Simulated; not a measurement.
# Cl2Ag5S4PCd, r2SCAN: a self-consistent calculation at fixed positions

Program: an electronic-structure code (development build), plane waves with its own PAW datasets. The cell is a crystal's, with a point defect. It was generated, and needn't be a real material.

## Input

Lengths are in Å, energies in eV and positions fractional. Keys for the starting density, mixing and convergence are left out.

```yaml
crystal:
  lattice:
    - [-7.48838, 0.00721, 0.006994]
    - [-0.005907, -0.007531, 6.330461]
    - [-0.008375, 5.60718, 3.158526]
  atoms:
    - { symbol: Cl, position: [0.479117, 0.264239, 0.633771] }
    - { symbol: Cl, position: [0.481962, 0.935566, 0.314355] }
    - { symbol: Ag, position: [0.785029, 0.699835, 0.384566] }
    - { symbol: Ag, position: [0.240158, 0.059475, 0.606185] }
    - { symbol: Ag, position: [0.195644, 0.686174, 0.370757] }
    - { symbol: Ag, position: [0.766905, 0.075454, 0.573043] }
    - { symbol: S, position: [0.98113, 0.132591, 0.30682] }
    - { symbol: S, position: [0.01841, 0.431282, 0.690811] }
    - { symbol: Ag, position: [0.492856, 0.403099, 0.987878] }
    - { symbol: S, position: [0.764942, 0.615024, 0.004549] }
    - { symbol: S, position: [0.227592, 0.631913, 0.011897] }
    - { symbol: P, position: [0.976061, 0.403988, 0.031204] }
    - { symbol: Cd, position: [0.801369, 0.112156, 0.00732] }
kpoints:
  mp_grid: { grid: [3, 3, 3], shift: [0.0, 0.0, 0.5] }
magnetization:
  spin_polarized: false
scf:
  occupations: { method: fermi_dirac }
  lower_state_search: "off"
hamiltonian:
  pseudopotentials: { kind: paw }
  xc: r2scan
basis:
  ecutwfc: 500
```

## Result

- Free energy: -52836.4640 eV per cell, -4064.3434 eV per atom (its zero depends on the PAW datasets)
- Energy extrapolated to zero smearing: -52836.4370 eV per cell
- Valence electrons: 158
- k-points at the start of the run: 14
- Spin: not polarised

Electrons near each atom are the smooth valence density's integral over a sphere (radii in Å: Cl 1.28, Ag 1.40, S 1.32, P 1.39, Cd 1.40). The spheres may overlap, only waves up to 11 Å⁻¹ are summed, and the values aren't ionic charges.

| Atom | Electrons |
|---|---|
| Cl 1 | 6.32 |
| Cl 2 | 6.24 |
| Ag 3 | 18.04 |
| Ag 4 | 18.06 |
| Ag 5 | 18.10 |
| Ag 6 | 18.09 |
| S 7 | 6.12 |
| S 8 | 5.56 |
| Ag 9 | 18.01 |
| S 10 | 5.50 |
| S 11 | 5.33 |
| P 12 | 6.05 |
| Cd 13 | 19.07 |

Long-wave Fourier components of the smooth valence density, as its integral over the cell times exp(-iG·r), in electrons:

| h k l | d, Å | Re | Im |
|---|---|---|---|
| 1 0 0 | 7.488 | 4.23 | 16.4 |
| 0 0 1 | 5.611 | -14.3 | -7.18 |
| 0 1 0 | 5.519 | 12.2 | -7.68 |
| 0 1 1 | 5.508 | 5.57 | -10.7 |
| 1 0 1 | 4.494 | -8.50 | 7.29 |
| 1 0 -1 | 4.486 | -16.1 | 19.0 |
| 1 1 0 | 4.444 | 18.1 | 22.1 |
| 1 1 1 | 4.442 | 27.9 | 9.89 |
| 1 -1 0 | 4.441 | -2.76 | 2.53 |
| 1 -1 -1 | 4.432 | -0.09 | 5.56 |
| 2 0 0 | 3.744 | -39.4 | 11.5 |
| 0 1 -1 | 3.224 | -46.8 | -29.9 |
| 0 1 2 | 3.217 | -35.9 | -41.8 |
| 0 2 1 | 3.165 | 2.39 | 42.1 |

This state isn't known to be the ground state.
